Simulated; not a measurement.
# Ge8Li4Ca4, revPBE: a self-consistent calculation at fixed positions

Program: an electronic-structure code (development build), plane waves with its own PAW datasets. The cell is a known structure type with other elements put in, at an estimated volume, with no exact symmetry. It was generated, and needn't be a real material.

## Input

Lengths are in Å, energies in eV and positions fractional. Keys for the starting density, mixing and convergence are left out.

```yaml
crystal:
  lattice:
    - [7.85200524, 0.14932815, 0.14641069]
    - [0.07272059, 3.93390729, 0.04394212]
    - [0.19539548, 0.12042193, 10.76048214]
  atoms:
    - { symbol: Ge, position: [0.645985, 0.308811, 0.676964] }
    - { symbol: Ge, position: [0.864422, 0.756188, 0.149147] }
    - { symbol: Ge, position: [0.129273, 0.217771, 0.845279] }
    - { symbol: Ge, position: [0.346046, 0.77347, 0.324275] }
    - { symbol: Li, position: [0.988435, 0.207197, 0.614991] }
    - { symbol: Li, position: [0.495607, 0.735034, 0.104229] }
    - { symbol: Li, position: [0.523432, 0.234671, 0.866125] }
    - { symbol: Li, position: [0.995814, 0.735315, 0.368039] }
    - { symbol: Ge, position: [0.239722, 0.273925, 0.432725] }
    - { symbol: Ge, position: [0.261422, 0.653561, 0.931223] }
    - { symbol: Ge, position: [0.74261, 0.231207, 0.052094] }
    - { symbol: Ge, position: [0.760632, 0.752227, 0.569129] }
    - { symbol: Ca, position: [0.097176, 0.266756, 0.136379] }
    - { symbol: Ca, position: [0.378859, 0.769724, 0.617044] }
    - { symbol: Ca, position: [0.642791, 0.206565, 0.343537] }
    - { symbol: Ca, position: [0.866768, 0.748059, 0.853851] }
kpoints:
  mp_grid: { grid: [3, 5, 2], shift: [0.0, 0.0, 0.0] }
magnetization:
  spin_polarized: false
scf:
  occupations: { method: fermi_dirac }
  lower_state_search: "off"
hamiltonian:
  pseudopotentials: { kind: paw }
  xc: revpbe
basis:
  ecutwfc: 420
```

## Result

- Free energy: -42498.8168 eV per cell, -2656.1760 eV per atom (its zero depends on the PAW datasets)
- Energy extrapolated to zero smearing: -42498.7370 eV per cell
- Valence electrons: 164
- k-points at the start of the run: 16
- Spin: not polarised

Electrons near each atom are the smooth valence density's integral over a sphere (radii in Å: Ge 1.40, Li 1.40, Ca 1.40). The spheres may overlap, only waves up to 11 Å⁻¹ are summed, and the values aren't ionic charges.

| Atom | Electrons |
|---|---|
| Ge 1 | 13.19 |
| Ge 2 | 13.20 |
| Ge 3 | 13.11 |
| Ge 4 | 13.09 |
| Li 5 | 2.70 |
| Li 6 | 2.68 |
| Li 7 | 2.91 |
| Li 8 | 2.74 |
| Ge 9 | 13.07 |
| Ge 10 | 13.06 |
| Ge 11 | 13.11 |
| Ge 12 | 13.09 |
| Ca 13 | 8.59 |
| Ca 14 | 8.50 |
| Ca 15 | 8.44 |
| Ca 16 | 8.54 |

Long-wave Fourier components of the smooth valence density, as its integral over the cell times exp(-iG·r), in electrons:

| h k l | d, Å | Re | Im |
|---|---|---|---|
| 0 0 1 | 10.753 | 3.83 | 0.81 |
| 1 0 0 | 7.844 | 3.73 | 2.90 |
| 1 0 1 | 6.449 | 17.9 | 1.42 |
| 1 0 -1 | 6.231 | 25.5 | 3.74 |
| 0 0 2 | 5.377 | 5.83 | 0.75 |
| 1 0 2 | 4.512 | 46.6 | -1.65 |
| 1 0 -2 | 4.362 | -42.4 | -1.49 |
| 0 1 0 | 3.931 | -4.06 | -0.61 |
| 2 0 0 | 3.922 | -43.6 | 0.68 |
| 2 0 1 | 3.728 | 17.6 | -1.54 |
| 0 1 1 | 3.718 | 3.20 | -8.80 |
| 0 1 -1 | 3.667 | -9.22 | 2.07 |
| 2 0 -1 | 3.642 | -11.4 | -0.91 |
| 0 0 3 | 3.584 | 2.24 | 2.81 |

This state isn't known to be the ground state.
